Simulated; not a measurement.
# ScH2, PBE: a self-consistent calculation at fixed positions

Program: an electronic-structure code (development build), plane waves with its own PAW datasets. The cell is strained, with displaced atoms. It was generated, and needn't be a real material.

## Input

Lengths are in Å, energies in eV and positions fractional. Keys for the starting density, mixing and convergence are left out.

```yaml
crystal:
  lattice:
    - [-0.005739, 2.44528, 2.464508]
    - [2.396625, -0.031297, 2.490066]
    - [2.365018, 2.439231, 0.00031]
  atoms:
    - { symbol: Sc, position: [0.037278, 0.982714, 0.014447] }
    - { symbol: H, position: [0.222106, 0.248336, 0.269986] }
    - { symbol: H, position: [0.752257, 0.732553, 0.715543] }
kpoints:
  mp_grid: { grid: [6, 6, 6], shift: [0.5, 0.5, 0.5] }
magnetization:
  spin_polarized: false
scf:
  occupations: { method: fermi_dirac }
  lower_state_search: "off"
hamiltonian:
  pseudopotentials: { kind: paw }
  xc: pbe
basis:
  ecutwfc: 420
```

## Result

- Free energy: -2169.4080 eV per cell, -723.1360 eV per atom (its zero depends on the PAW datasets)
- Energy extrapolated to zero smearing: -2169.3956 eV per cell
- Valence electrons: 13
- k-points at the start of the run: 108
- Spin: not polarised

Electrons near each atom are the smooth valence density's integral over a sphere (radii in Å: Sc 1.40, H 0.66). The spheres may overlap, only waves up to 11 Å⁻¹ are summed, and the values aren't ionic charges.

| Atom | Electrons |
|---|---|
| Sc 1 | 9.59 |
| H 2 | 0.69 |
| H 3 | 0.70 |

Long-wave Fourier components of the smooth valence density, as its integral over the cell times exp(-iG·r), in electrons:

| h k l | d, Å | Re | Im |
|---|---|---|---|
| 0 1 0 | 2.850 | 5.91 | 0.65 |
| 1 0 0 | 2.811 | 5.90 | -1.37 |
| 1 1 1 | 2.802 | 5.94 | -1.24 |
| 0 0 1 | 2.800 | 5.63 | -0.54 |
| 1 1 0 | 2.477 | 4.01 | -0.85 |
| 1 0 1 | 2.458 | 3.75 | -1.86 |
| 0 1 1 | 2.383 | 3.91 | -0.04 |
| 0 1 -1 | 1.754 | 4.04 | 0.67 |
| 2 1 1 | 1.736 | 3.68 | -1.22 |
| 1 2 1 | 1.726 | 3.95 | -0.17 |
| 1 -1 0 | 1.724 | 3.80 | -1.07 |
| 1 0 -1 | 1.708 | 3.86 | -0.43 |
| 1 1 2 | 1.698 | 3.67 | -0.78 |
| 1 2 0 | 1.498 | 2.39 | -0.05 |

This state isn't known to be the ground state.
